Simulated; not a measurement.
# Ga2Sn5Rh6, r2SCAN: a self-consistent calculation at fixed positions

Program: an electronic-structure code (development build), plane waves with its own PAW datasets. The cell is a known structure type with other elements put in, at an estimated volume. It was generated, and needn't be a real material.

## Input

Lengths are in Å, energies in eV and positions fractional. Keys for the starting density, mixing and convergence are left out.

```yaml
crystal:
  lattice:
    - [3.413686, 5.912673, 0.0]
    - [-3.413686, 5.912673, 0.0]
    - [0.0, 0.0, 5.810982]
  atoms:
    - { symbol: Ga, position: [0.0, 0.0, 0.5] }
    - { symbol: Sn, position: [0.0, 0.5982, 0.0] }
    - { symbol: Sn, position: [0.5982, 0.4018, 0.0] }
    - { symbol: Sn, position: [0.4018, 0.0, 0.0] }
    - { symbol: Ga, position: [0.0, 0.0, 0.0] }
    - { symbol: Sn, position: [0.3333, 0.3334, 0.5] }
    - { symbol: Sn, position: [0.6667, 0.6666, 0.5] }
    - { symbol: Rh, position: [0.2551, 0.7449, 0.2542] }
    - { symbol: Rh, position: [0.7449, 0.0, 0.7458] }
    - { symbol: Rh, position: [0.0, 0.2551, 0.2542] }
    - { symbol: Rh, position: [0.2551, 0.7449, 0.7458] }
    - { symbol: Rh, position: [0.7449, 0.0, 0.2542] }
    - { symbol: Rh, position: [0.0, 0.2551, 0.7458] }
kpoints:
  mp_grid: { grid: [3, 3, 3], shift: [0.0, 0.0, 0.5] }
magnetization:
  spin_polarized: false
scf:
  occupations: { method: fermi_dirac }
  lower_state_search: "off"
hamiltonian:
  pseudopotentials: { kind: paw }
  xc: r2scan
basis:
  ecutwfc: 500
```

## Result

- Free energy: -76267.9588 eV per cell, -5866.7661 eV per atom (its zero depends on the PAW datasets)
- Energy extrapolated to zero smearing: -76267.8867 eV per cell
- Valence electrons: 198
- k-points at the start of the run: 8
- Spin: not polarised

Electrons near each atom are the smooth valence density's integral over a sphere (radii in Å: Ga 1.40, Sn 1.40, Rh 1.40). The spheres may overlap, only waves up to 11 Å⁻¹ are summed, and the values aren't ionic charges.

| Atom | Electrons |
|---|---|
| Ga 1 | 13.63 |
| Sn 2 | 12.27 |
| Sn 3 | 12.27 |
| Sn 4 | 12.27 |
| Ga 5 | 13.64 |
| Sn 6 | 12.12 |
| Sn 7 | 12.12 |
| Rh 8 | 16.55 |
| Rh 9 | 16.55 |
| Rh 10 | 16.55 |
| Rh 11 | 16.55 |
| Rh 12 | 16.55 |
| Rh 13 | 16.55 |

Long-wave Fourier components of the smooth valence density, as its integral over the cell times exp(-iG·r), in electrons:

| h k l | d, Å | Re | Im |
|---|---|---|---|
| 0 1 0 | 5.913 | 32.0 | 0.00 |
| 1 1 0 | 5.913 | 32.0 | 0.00 |
| 1 0 0 | 5.913 | 32.0 | 0.00 |
| 0 0 1 | 5.811 | 9.30 | 0.00 |
| 0 1 1 | 4.144 | 3.13 | 0.00 |
| 0 1 -1 | 4.144 | 3.13 | 0.00 |
| 1 1 1 | 4.144 | 3.12 | 0.00 |
| 1 1 -1 | 4.144 | 3.12 | 0.00 |
| 1 0 1 | 4.144 | 3.12 | 0.00 |
| 1 0 -1 | 4.144 | 3.12 | 0.00 |
| 1 2 0 | 3.414 | 0.48 | 30.0 |
| 1 -1 0 | 3.414 | 0.48 | 30.0 |
| 2 1 0 | 3.414 | 0.48 | -30.0 |
| 0 2 0 | 2.956 | 2.27 | 0.00 |

This state isn't known to be the ground state.
